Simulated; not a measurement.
# Be16O16, PBEsol +U: a self-consistent calculation at fixed positions

Program: an electronic-structure code (development build), plane waves with its own PAW datasets. The cell is a crystal's, with a point defect. It was generated, and needn't be a real material.

## Input

Lengths are in Å, energies in eV and positions fractional. Keys for the starting density, mixing and convergence are left out.

```yaml
crystal:
  lattice:
    - [5.41654808, 0.0, 0.0]
    - [-2.70827404, 4.69086823, 0.0]
    - [0.0, 0.0, 8.74772514]
  atoms:
    - { symbol: Be, position: [0.166666667, 0.833333333, 0.0] }
    - { symbol: Be, position: [0.166666667, 0.833333333, 0.5] }
    - { symbol: Be, position: [0.182330383, 0.341165191, 0.002842965] }
    - { symbol: Be, position: [0.166666667, 0.333333333, 0.5] }
    - { symbol: Be, position: [0.658834809, 0.817669617, 0.002842965] }
    - { symbol: Be, position: [0.666666667, 0.833333333, 0.5] }
    - { symbol: Be, position: [0.658834809, 0.341165191, 0.002842965] }
    - { symbol: Be, position: [0.666666667, 0.333333333, 0.5] }
    - { symbol: Be, position: [0.333333333, 0.666666667, 0.25] }
    - { symbol: Be, position: [0.333333333, 0.666666667, 0.75] }
    - { symbol: Be, position: [0.333333333, 0.166666667, 0.25] }
    - { symbol: Be, position: [0.333333333, 0.166666667, 0.75] }
    - { symbol: Be, position: [0.833333333, 0.666666667, 0.25] }
    - { symbol: Be, position: [0.833333333, 0.666666667, 0.75] }
    - { symbol: Be, position: [0.833333333, 0.166666667, 0.25] }
    - { symbol: Be, position: [0.833333333, 0.166666667, 0.741132425] }
    - { symbol: O, position: [0.166666667, 0.833333333, 0.1895] }
    - { symbol: O, position: [0.166666667, 0.833333333, 0.6895] }
    - { symbol: O, position: [0.166666667, 0.333333333, 0.1895] }
    - { symbol: O, position: [0.166666667, 0.333333333, 0.6895] }
    - { symbol: O, position: [0.666666667, 0.833333333, 0.1895] }
    - { symbol: O, position: [0.666666667, 0.833333333, 0.6895] }
    - { symbol: O, position: [0.666666667, 0.333333333, 0.1895] }
    - { symbol: O, position: [0.666666667, 0.333333333, 0.6895] }
    - { symbol: O, position: [0.333333333, 0.666666667, 0.4395] }
    - { symbol: O, position: [0.333333333, 0.666666667, 0.9395] }
    - { symbol: O, position: [0.333333333, 0.166666667, 0.4395] }
    - { symbol: O, position: [0.333333333, 0.166666667, 0.9395] }
    - { symbol: O, position: [0.833333333, 0.666666667, 0.4395] }
    - { symbol: O, position: [0.833333333, 0.666666667, 0.9395] }
    - { symbol: O, position: [0.833333333, 0.166666667, 0.4395] }
    - { symbol: O, position: [0.833333333, 0.166666667, 0.9395], spin: 1.0 }
kpoints:
  mp_grid: { grid: [4, 4, 2], shift: [0.0, 0.0, 0.0] }
magnetization:
  spin_polarized: true
scf:
  occupations: { method: fermi_dirac, width: 0.0226 }
hamiltonian:
  pseudopotentials: { kind: paw }
  xc: pbesol
  hubbard:
    projectors: all-electron-ortho-atomic
    sites: [{ species: O, l: p, u_eff: 5.38 }]
basis:
  ecutwfc: 420
total_charge: 1
```

## Result

- Free energy: -10453.9321 eV per cell, -326.6854 eV per atom (its zero depends on the PAW datasets)
- Energy extrapolated to zero smearing: -10453.9310 eV per cell
- Valence electrons: 127
- k-points at the start of the run: 8
- Spin: collinear
- Total spin moment of the cell: about 1.0 μB

Electrons near each atom are the smooth valence density's integral over a sphere (radii in Å: Be 1.31, O 0.95). The spheres may overlap, only waves up to 11 Å⁻¹ are summed, and the values aren't ionic charges. The spin moments are the program's own, from other spheres that don't overlap.

| Atom | Electrons | Spin moment, μB |
|---|---|---|
| Be 1 | 4.31 | 0.00 |
| Be 2 | 4.32 | 0.00 |
| Be 3 | 4.33 | 0.00 |
| Be 4 | 4.31 | 0.00 |
| Be 5 | 4.33 | 0.00 |
| Be 6 | 4.31 | 0.00 |
| Be 7 | 4.33 | 0.00 |
| Be 8 | 4.31 | 0.00 |
| Be 9 | 4.32 | 0.00 |
| Be 10 | 4.32 | 0.00 |
| Be 11 | 4.32 | 0.00 |
| Be 12 | 4.32 | 0.00 |
| Be 13 | 4.32 | 0.00 |
| Be 14 | 4.32 | 0.00 |
| Be 15 | 4.31 | 0.00 |
| Be 16 | 4.25 | 0.01 |
| O 17 | 5.95 | 0.01 |
| O 18 | 5.95 | 0.01 |
| O 19 | 5.95 | 0.04 |
| O 20 | 5.94 | 0.04 |
| O 21 | 5.95 | 0.04 |
| O 22 | 5.94 | 0.04 |
| O 23 | 5.95 | 0.04 |
| O 24 | 5.94 | 0.04 |
| O 25 | 5.95 | 0.02 |
| O 26 | 5.97 | 0.01 |
| O 27 | 5.95 | 0.02 |
| O 28 | 5.97 | 0.01 |
| O 29 | 5.95 | 0.02 |
| O 30 | 5.97 | 0.01 |
| O 31 | 5.95 | 0.01 |
| O 32 | 5.69 | 0.45 |

Long-wave Fourier components of the smooth valence density, as its integral over the cell times exp(-iG·r), in electrons:

| h k l | d, Å | Re | Im |
|---|---|---|---|
| 0 0 1 | 8.748 | -0.22 | -0.14 |
| 1 0 0 | 4.691 | -0.24 | -0.32 |
| 0 1 0 | 4.691 | -0.24 | 0.32 |
| 1 -1 0 | 4.691 | 0.24 | -0.32 |
| 0 0 2 | 4.374 | -0.05 | -0.27 |
| 1 0 1 | 4.134 | -0.19 | -0.32 |
| 1 0 -1 | 4.134 | -0.35 | -0.25 |
| 1 -1 1 | 4.134 | 0.35 | -0.25 |
| 1 -1 -1 | 4.134 | 0.19 | -0.32 |
| 0 1 1 | 4.134 | -0.35 | 0.25 |
| 0 1 -1 | 4.134 | -0.19 | 0.32 |
| 1 0 2 | 3.199 | -0.03 | -0.23 |
| 1 0 -2 | 3.199 | -0.32 | -0.02 |
| 0 1 2 | 3.199 | -0.32 | 0.02 |

This state isn't known to be the ground state.
